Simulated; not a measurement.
# Pb3O4Sm, r2SCAN: a self-consistent calculation at fixed positions

Program: an electronic-structure code (development build), plane waves with its own PAW datasets. The cell is a slab in vacuum. It was generated, and needn't be a real material.

## Input

Lengths are in Å, energies in eV and positions fractional. Keys for the starting density, mixing and convergence are left out.

```yaml
crystal:
  lattice:
    - [3.853988, 0.0, 0.0]
    - [0.193875, -8.954102, 0.0]
    - [0.0, 0.0, 13.207488]
  atoms:
    - { symbol: Pb, position: [0.483482, 0.731335, 0.058884] }
    - { symbol: Pb, position: [0.494364, 0.268868, 0.070746] }
    - { symbol: O, position: [0.528656, 0.846725, 0.204718] }
    - { symbol: O, position: [0.019678, 0.856077, 0.080361] }
    - { symbol: O, position: [0.524889, 0.144909, 0.217546] }
    - { symbol: O, position: [0.976945, 0.128627, 0.063815] }
    - { symbol: Pb, position: [0.030906, 0.503058, 0.208177] }
    - { symbol: Sm, position: [0.007973, 0.99891, 0.208364] }
kpoints:
  mp_grid: { grid: [5, 2, 1], shift: [0.5, 0.5, 0.0] }
magnetization:
  spin_polarized: true
scf:
  occupations: { method: fermi_dirac, width: 0.0104 }
hamiltonian:
  pseudopotentials: { kind: paw }
  xc: r2scan
basis:
  ecutwfc: 500
```

## Result

- Free energy: -46293.5208 eV per cell, -5786.6901 eV per atom (its zero depends on the PAW datasets)
- Energy extrapolated to zero smearing: -46293.5206 eV per cell
- Valence electrons: 82
- k-points at the start of the run: 5
- Spin: collinear
- Total spin moment of the cell: about 4.8 μB

Electrons near each atom are the smooth valence density's integral over a sphere (radii in Å: Pb 1.40, O 0.95, Sm 1.40). The spheres may overlap, only waves up to 11 Å⁻¹ are summed, and the values aren't ionic charges. The spin moments are the program's own, from other spheres that don't overlap.

| Atom | Electrons | Spin moment, μB |
|---|---|---|
| Pb 1 | 12.05 | 0.00 |
| Pb 2 | 11.98 | 0.00 |
| O 3 | 5.64 | -0.13 |
| O 4 | 5.69 | -0.08 |
| O 5 | 5.64 | -0.09 |
| O 6 | 5.61 | -0.10 |
| Pb 7 | 11.82 | 0.09 |
| Sm 8 | 13.83 | 4.70 |

Long-wave Fourier components of the smooth valence density, as its integral over the cell times exp(-iG·r), in electrons:

| h k l | d, Å | Re | Im |
|---|---|---|---|
| 0 0 1 | 13.207 | 45.7 | -55.2 |
| 0 1 0 | 8.954 | 13.5 | 0.90 |
| 0 1 1 | 7.411 | 6.49 | -9.51 |
| 0 1 -1 | 7.411 | 6.20 | 11.5 |
| 0 0 2 | 6.604 | -8.88 | -44.6 |
| 0 1 2 | 5.315 | -3.93 | -6.99 |
| 0 1 -2 | 5.315 | -5.12 | 8.28 |
| 0 2 0 | 4.477 | -2.74 | -0.58 |
| 0 0 3 | 4.402 | -13.2 | -5.82 |
| 0 2 1 | 4.240 | -13.9 | -9.05 |
| 0 2 -1 | 4.240 | -14.1 | 8.79 |
| 0 1 3 | 3.951 | -4.17 | 1.09 |
| 0 1 -3 | 3.951 | -4.59 | -1.48 |
| 1 0 0 | 3.853 | 0.87 | -1.68 |

This state isn't known to be the ground state. An open f shell has many self-consistent states, and a run often ends in a higher one.
